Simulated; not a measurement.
# Ag14Ge14Ca7, a composed functional: a self-consistent calculation at fixed positions

Program: an electronic-structure code (development build), plane waves with its own PAW datasets. The cell is a slab in vacuum. It was generated, and needn't be a real material.

## Input

Lengths are in Å, energies in eV and positions fractional. Keys for the starting density, mixing and convergence are left out.

```yaml
crystal:
  lattice:
    - [8.507244, 0.0, 0.0]
    - [1.037793, -4.069427, 0.0]
    - [0.0, 0.0, 29.757255]
  atoms:
    - { symbol: Ag, position: [0.753151, 0.14794, 0.059178] }
    - { symbol: Ag, position: [0.176936, 0.938022, 0.161447] }
    - { symbol: Ag, position: [0.553944, 0.832651, 0.25285] }
    - { symbol: Ag, position: [0.938885, 0.650068, 0.342143] }
    - { symbol: Ag, position: [0.323901, 0.324439, 0.420748] }
    - { symbol: Ag, position: [0.72046, 0.148992, 0.518567] }
    - { symbol: Ag, position: [0.113266, 0.905072, 0.607542] }
    - { symbol: Ag, position: [0.604507, 0.769047, 0.023556] }
    - { symbol: Ag, position: [0.986836, 0.51908, 0.108137] }
    - { symbol: Ag, position: [0.394161, 0.258263, 0.208245] }
    - { symbol: Ag, position: [0.780204, 0.146032, 0.293034] }
    - { symbol: Ag, position: [0.156629, 0.905213, 0.381528] }
    - { symbol: Ag, position: [0.572427, 0.652262, 0.472826] }
    - { symbol: Ag, position: [0.919278, 0.509069, 0.559355] }
    - { symbol: Ge, position: [0.48787, 0.280538, 0.062924] }
    - { symbol: Ge, position: [0.894664, 0.993656, 0.145139] }
    - { symbol: Ge, position: [0.254028, 0.945501, 0.237761] }
    - { symbol: Ge, position: [0.644212, 0.697695, 0.34214] }
    - { symbol: Ge, position: [0.008188, 0.487644, 0.417512] }
    - { symbol: Ge, position: [0.458175, 0.172389, 0.513517] }
    - { symbol: Ge, position: [0.784749, 0.072706, 0.593114] }
    - { symbol: Ge, position: [0.951213, 0.552185, 0.021871] }
    - { symbol: Ge, position: [0.334458, 0.395422, 0.112709] }
    - { symbol: Ge, position: [0.679259, 0.206179, 0.211481] }
    - { symbol: Ge, position: [0.130734, 0.991641, 0.305846] }
    - { symbol: Ge, position: [0.503835, 0.795968, 0.398336] }
    - { symbol: Ge, position: [0.875488, 0.605212, 0.491504] }
    - { symbol: Ge, position: [0.24015, 0.374906, 0.57225] }
    - { symbol: Ca, position: [0.176788, 0.931559, 0.044536] }
    - { symbol: Ca, position: [0.619208, 0.767377, 0.139637] }
    - { symbol: Ca, position: [0.967884, 0.490301, 0.210117] }
    - { symbol: Ca, position: [0.355153, 0.334733, 0.319842] }
    - { symbol: Ca, position: [0.74898, 0.123438, 0.416476] }
    - { symbol: Ca, position: [0.155546, 0.911328, 0.491501] }
    - { symbol: Ca, position: [0.540881, 0.751781, 0.594007] }
kpoints:
  mp_grid: { grid: [3, 5, 1], shift: [0.5, 0.0, 0.0] }
magnetization:
  spin_polarized: false
scf:
  occupations: { method: fermi_dirac }
  lower_state_search: "off"
hamiltonian:
  pseudopotentials: { kind: paw }
  xc: { exchange: { slater: 0.76, pbe: 0.24 }, correlation: pbe }
basis:
  ecutwfc: 420
```

## Result

- Free energy: -175568.5059 eV per cell, -5016.2430 eV per atom (its zero depends on the PAW datasets)
- Energy extrapolated to zero smearing: -175568.2729 eV per cell
- Valence electrons: 532
- k-points at the start of the run: 8
- Spin: not polarised

Electrons near each atom are the smooth valence density's integral over a sphere (radii in Å: Ag 1.40, Ge 1.40, Ca 1.40). The spheres may overlap, only waves up to 11 Å⁻¹ are summed, and the values aren't ionic charges.

| Atom | Electrons |
|---|---|
| Ag 1 | 18.33 |
| Ag 2 | 18.30 |
| Ag 3 | 18.38 |
| Ag 4 | 18.35 |
| Ag 5 | 18.23 |
| Ag 6 | 18.69 |
| Ag 7 | 18.07 |
| Ag 8 | 18.14 |
| Ag 9 | 18.34 |
| Ag 10 | 18.56 |
| Ag 11 | 18.11 |
| Ag 12 | 18.39 |
| Ag 13 | 18.45 |
| Ag 14 | 18.60 |
| Ge 15 | 13.83 |
| Ge 16 | 13.36 |
| Ge 17 | 13.61 |
| Ge 18 | 13.40 |
| Ge 19 | 13.21 |
| Ge 20 | 13.29 |
| Ge 21 | 13.15 |
| Ge 22 | 12.78 |
| Ge 23 | 13.39 |
| Ge 24 | 13.20 |
| Ge 25 | 13.26 |
| Ge 26 | 13.61 |
| Ge 27 | 13.65 |
| Ge 28 | 12.96 |
| Ca 29 | 8.45 |
| Ca 30 | 8.54 |
| Ca 31 | 8.52 |
| Ca 32 | 8.56 |
| Ca 33 | 8.61 |
| Ca 34 | 8.45 |
| Ca 35 | 8.46 |

Long-wave Fourier components of the smooth valence density, as its integral over the cell times exp(-iG·r), in electrons:

| h k l | d, Å | Re | Im |
|---|---|---|---|
| 0 0 1 | 29.757 | -100 | -222 |
| 0 0 2 | 14.879 | 75.8 | -67.8 |
| 0 0 3 | 9.919 | -23.7 | -13.6 |
| 1 0 0 | 8.243 | 8.04 | 26.1 |
| 1 0 1 | 7.944 | -11.6 | 13.2 |
| 1 0 -1 | 7.944 | -3.90 | -10.2 |
| 0 0 4 | 7.439 | -5.23 | -71.0 |
| 1 0 2 | 7.211 | 9.26 | 19.4 |
| 1 0 -2 | 7.211 | -2.90 | 51.2 |
| 1 0 3 | 6.340 | 9.41 | 6.71 |
| 1 0 -3 | 6.340 | 21.0 | 8.08 |
| 0 0 5 | 5.952 | 34.8 | -6.52 |
| 1 0 4 | 5.523 | -14.0 | 21.0 |
| 1 0 -4 | 5.523 | -105 | 73.1 |

This state isn't known to be the ground state.
